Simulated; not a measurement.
# LuAu2, HSE06 with spin-orbit coupling: a self-consistent calculation at fixed positions

Program: an electronic-structure code (development build), plane waves with its own PAW datasets. The cell is a crystal's, with a point defect. It was generated, and needn't be a real material.

## Input

Lengths are in Å, energies in eV and positions fractional. Keys for the starting density, mixing and convergence are left out.

```yaml
crystal:
  lattice:
    - [-0.04433, 3.777706, 0.00266]
    - [3.756025, -0.04433, 0.005282]
    - [1.849445, 1.863463, -4.539899]
  atoms:
    - { symbol: Lu, position: [0.045907, 0.000331, 0.984159] }
    - { symbol: Au, position: [0.308588, 0.32808, 0.328593] }
    - { symbol: Au, position: [0.645317, 0.679501, 0.647772] }
kpoints:
  mp_grid: { grid: [3, 3, 2], shift: [0, 0, 0] }
magnetization:
  noncollinear: true
  spin_orbit: true
scf:
  occupations: { method: fermi_dirac }
hamiltonian:
  pseudopotentials: { kind: paw_fr }
  xc: hse06
basis:
  ecutwfc: 420
```

## Result

The hybrid ran on the mesh above. Its free energy and density were then corrected to a 5×5×4 mesh, by adding the change that a PBE run showed between the two meshes.

- Free energy: -41067.2736 eV per cell, -13689.0912 eV per atom (its zero depends on the PAW datasets)
- Valence electrons: 63
- k-points at the start of the run: 10
- Spin: spinor wavefunctions, with every site's spin moment under 0.01 μB

Electrons near each atom are the smooth valence density's integral over a sphere (radii in Å: Lu 1.40, Au 1.40). The spheres may overlap, only waves up to 11 Å⁻¹ are summed, and the values aren't ionic charges.

| Atom | Electrons |
|---|---|
| Lu 1 | 22.77 |
| Au 2 | 17.85 |
| Au 3 | 17.86 |

Long-wave Fourier components of the smooth valence density, as its integral over the cell times exp(-iG·r), in electrons:

| h k l | d, Å | Re | Im |
|---|---|---|---|
| 0 0 1 | 4.544 | 4.17 | 0.84 |
| 1 0 0 | 3.490 | 4.94 | -7.19 |
| 1 0 1 | 3.486 | 6.06 | -6.22 |
| 0 1 0 | 3.474 | 6.63 | 0.24 |
| 0 1 1 | 3.467 | 4.95 | 1.12 |
| 1 -1 0 | 2.695 | 36.1 | -0.98 |
| 1 1 1 | 2.632 | 35.6 | 1.00 |
| 1 0 -1 | 2.365 | 31.4 | -4.23 |
| 1 0 2 | 2.361 | 31.7 | 3.90 |
| 0 1 -1 | 2.361 | 32.3 | -3.23 |
| 0 1 2 | 2.354 | 32.0 | 5.07 |
| 1 -1 1 | 2.319 | 4.39 | -5.11 |
| 1 -1 -1 | 2.317 | 4.69 | -6.25 |
| 1 1 0 | 2.281 | 4.17 | -5.24 |

This state isn't known to be the ground state.
